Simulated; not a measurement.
# Si2LuPt2, PBE: a self-consistent calculation at fixed positions

Program: an electronic-structure code (development build), plane waves with its own PAW datasets. The cell is strained, with displaced atoms. It was generated, and needn't be a real material.

## Input

Lengths are in Å, energies in eV and positions fractional. Keys for the starting density, mixing and convergence are left out.

```yaml
crystal:
  lattice:
    - [0.00481, 4.113745, 0.014343]
    - [4.119729, 0.00481, 0.001718]
    - [2.060185, 2.041873, -5.024157]
  atoms:
    - { symbol: Si, position: [0.374815, 0.369979, 0.248231] }
    - { symbol: Si, position: [0.62906, 0.605359, 0.749872] }
    - { symbol: Lu, position: [0.996298, 0.001547, 0.981275] }
    - { symbol: Pt, position: [0.740718, 0.26968, 0.469533] }
    - { symbol: Pt, position: [0.243503, 0.75114, 0.501573] }
kpoints:
  mp_grid: { grid: [5, 5, 4], shift: [0.0, 0.0, 0.5] }
magnetization:
  spin_polarized: false
scf:
  occupations: { method: fermi_dirac }
  lower_state_search: "off"
hamiltonian:
  pseudopotentials: { kind: paw }
  xc: pbe
basis:
  ecutwfc: 420
```

## Result

- Free energy: -41054.4659 eV per cell, -8210.8932 eV per atom (its zero depends on the PAW datasets)
- Energy extrapolated to zero smearing: -41054.4183 eV per cell
- Valence electrons: 69
- k-points at the start of the run: 50
- Spin: not polarised

Electrons near each atom are the smooth valence density's integral over a sphere (radii in Å: Si 1.40, Lu 1.40, Pt 1.40). The spheres may overlap, only waves up to 11 Å⁻¹ are summed, and the values aren't ionic charges.

| Atom | Electrons |
|---|---|
| Si 1 | 4.04 |
| Si 2 | 3.82 |
| Lu 3 | 22.77 |
| Pt 4 | 17.35 |
| Pt 5 | 17.33 |

Long-wave Fourier components of the smooth valence density, as its integral over the cell times exp(-iG·r), in electrons:

| h k l | d, Å | Re | Im |
|---|---|---|---|
| 0 0 1 | 5.032 | -8.24 | -0.18 |
| 1 0 0 | 3.817 | 16.6 | 0.48 |
| 0 1 0 | 3.814 | 15.1 | -0.30 |
| 0 1 1 | 3.812 | 15.6 | 1.85 |
| 1 0 1 | 3.799 | 19.3 | 3.13 |
| 1 1 1 | 2.914 | -2.45 | 0.75 |
| 1 -1 0 | 2.908 | -2.22 | -2.09 |
| 1 0 -1 | 2.609 | 14.8 | -1.43 |
| 0 1 -1 | 2.602 | 19.3 | -2.39 |
| 0 1 2 | 2.600 | 18.8 | 3.90 |
| 1 0 2 | 2.591 | 12.1 | 3.08 |
| 1 1 0 | 2.528 | 33.4 | -0.07 |
| 1 -1 -1 | 2.522 | 33.2 | -0.81 |
| 0 0 2 | 2.516 | 30.9 | 6.75 |

This state isn't known to be the ground state.
